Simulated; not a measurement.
# Sn4Ca8, PBE: a self-consistent calculation at fixed positions

Program: an electronic-structure code (development build), plane waves with its own PAW datasets. The cell is a slab in vacuum. It was generated, and needn't be a real material.

## Input

Lengths are in Å, energies in eV and positions fractional. Keys for the starting density, mixing and convergence are left out.

```yaml
crystal:
  lattice:
    - [5.272588, 0.0, 0.0]
    - [-0.032081, 9.775045, 0.0]
    - [0.0, 0.0, 19.270339]
  atoms:
    - { symbol: Sn, position: [0.248687, 0.079305, 0.066199] }
    - { symbol: Sn, position: [0.785791, 0.602601, 0.04763] }
    - { symbol: Sn, position: [0.275646, 0.42123, 0.285348] }
    - { symbol: Sn, position: [0.796162, 0.895462, 0.292162] }
    - { symbol: Ca, position: [0.25398, 0.02756, 0.234602] }
    - { symbol: Ca, position: [0.785816, 0.56831, 0.329756] }
    - { symbol: Ca, position: [0.194015, 0.430545, 0.027359] }
    - { symbol: Ca, position: [0.768916, 0.922332, 0.10687] }
    - { symbol: Ca, position: [0.226822, 0.69658, 0.175048] }
    - { symbol: Ca, position: [0.761009, 0.195318, 0.382148] }
    - { symbol: Ca, position: [0.3062, 0.792156, 0.40239] }
    - { symbol: Ca, position: [0.771074, 0.328877, 0.166361] }
kpoints:
  mp_grid: { grid: [4, 2, 1], shift: [0.0, 0.5, 0.0] }
magnetization:
  spin_polarized: false
scf:
  occupations: { method: fermi_dirac }
  lower_state_search: "off"
hamiltonian:
  pseudopotentials: { kind: paw }
  xc: pbe
basis:
  ecutwfc: 420
```

## Result

- Free energy: -38632.6097 eV per cell, -3219.3841 eV per atom (its zero depends on the PAW datasets)
- Energy extrapolated to zero smearing: -38632.4326 eV per cell
- Valence electrons: 136
- k-points at the start of the run: 4
- Spin: not polarised

Electrons near each atom are the smooth valence density's integral over a sphere (radii in Å: Sn 1.40, Ca 1.40). The spheres may overlap, only waves up to 11 Å⁻¹ are summed, and the values aren't ionic charges.

| Atom | Electrons |
|---|---|
| Sn 1 | 12.18 |
| Sn 2 | 12.24 |
| Sn 3 | 12.20 |
| Sn 4 | 12.27 |
| Ca 5 | 8.42 |
| Ca 6 | 8.40 |
| Ca 7 | 8.40 |
| Ca 8 | 8.39 |
| Ca 9 | 8.31 |
| Ca 10 | 8.25 |
| Ca 11 | 8.27 |
| Ca 12 | 8.28 |

Long-wave Fourier components of the smooth valence density, as its integral over the cell times exp(-iG·r), in electrons:

| h k l | d, Å | Re | Im |
|---|---|---|---|
| 0 0 1 | 19.270 | 27.0 | -92.0 |
| 0 1 0 | 9.775 | -1.50 | 7.03 |
| 0 0 2 | 9.635 | -13.0 | -8.61 |
| 0 1 1 | 8.718 | 0.95 | -4.76 |
| 0 1 -1 | 8.718 | -9.39 | 0.31 |
| 0 1 2 | 6.862 | -6.44 | -5.21 |
| 0 1 -2 | 6.862 | -2.55 | 3.35 |
| 0 0 3 | 6.423 | 28.5 | -19.6 |
| 0 1 3 | 5.368 | -9.92 | -3.47 |
| 0 1 -3 | 5.368 | -14.9 | 4.72 |
| 1 0 0 | 5.273 | 9.36 | 0.13 |
| 1 0 1 | 5.086 | 8.75 | -10.1 |
| 1 0 -1 | 5.086 | 5.96 | 0.41 |
| 0 2 0 | 4.888 | 17.3 | 4.42 |

This state isn't known to be the ground state.
